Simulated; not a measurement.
# Ru2Cd4, a composed functional: a self-consistent calculation at fixed positions

Program: an electronic-structure code (development build), plane waves with its own PAW datasets. The cell is a known structure type with other elements put in, at an estimated volume. It was generated, and needn't be a real material.

## Input

Lengths are in Å, energies in eV and positions fractional. Keys for the starting density, mixing and convergence are left out.

```yaml
crystal:
  lattice:
    - [0.0, 3.810886, 0.0]
    - [6.038523, -1.905443, 0.0]
    - [0.990868, 0.0, -5.10316]
  atoms:
    - { symbol: Ru, position: [0.23124, 0.46248, 0.6517] }
    - { symbol: Ru, position: [0.76876, 0.53752, 0.3483] }
    - { symbol: Cd, position: [0.41717, 0.83434, 0.3019] }
    - { symbol: Cd, position: [0.58283, 0.16566, 0.6981] }
    - { symbol: Cd, position: [0.15928, 0.31856, 0.17996] }
    - { symbol: Cd, position: [0.84072, 0.68144, 0.82004] }
kpoints:
  mp_grid: { grid: [5, 3, 4], shift: [0.0, 0.5, 0.0] }
magnetization:
  spin_polarized: false
scf:
  occupations: { method: fermi_dirac }
  lower_state_search: "off"
hamiltonian:
  pseudopotentials: { kind: paw }
  xc: { exchange: { rpw86: 0.67, slater: 0.33 }, correlation: lda }
basis:
  ecutwfc: 420
```

## Result

- Free energy: -44906.5573 eV per cell, -7484.4262 eV per atom (its zero depends on the PAW datasets)
- Energy extrapolated to zero smearing: -44906.4774 eV per cell
- Valence electrons: 112
- k-points at the start of the run: 31
- Spin: not polarised

Electrons near each atom are the smooth valence density's integral over a sphere (radii in Å: Ru 1.40, Cd 1.40). The spheres may overlap, only waves up to 11 Å⁻¹ are summed, and the values aren't ionic charges.

| Atom | Electrons |
|---|---|
| Ru 1 | 15.58 |
| Ru 2 | 15.58 |
| Cd 3 | 18.93 |
| Cd 4 | 18.93 |
| Cd 5 | 18.99 |
| Cd 6 | 18.99 |

Long-wave Fourier components of the smooth valence density, as its integral over the cell times exp(-iG·r), in electrons:

| h k l | d, Å | Re | Im |
|---|---|---|---|
| 0 1 0 | 5.928 | -24.0 | 0.00 |
| 0 0 1 | 5.103 | -11.8 | 0.00 |
| 0 1 1 | 4.293 | 7.56 | 0.00 |
| 1 0 0 | 3.628 | -7.18 | 0.00 |
| 1 -1 0 | 3.628 | -7.18 | 0.00 |
| 0 1 -1 | 3.547 | -1.70 | 0.00 |
| 1 0 1 | 3.042 | -5.05 | 0.00 |
| 1 -1 -1 | 3.042 | -5.05 | 0.00 |
| 0 2 0 | 2.964 | -13.5 | 0.00 |
| 1 0 -1 | 2.879 | 29.1 | 0.00 |
| 1 -1 1 | 2.879 | 29.1 | 0.00 |
| 0 2 1 | 2.806 | 19.8 | 0.00 |
| 1 1 0 | 2.743 | -31.4 | 0.00 |
| 1 -2 0 | 2.743 | -31.4 | 0.00 |

This state isn't known to be the ground state.
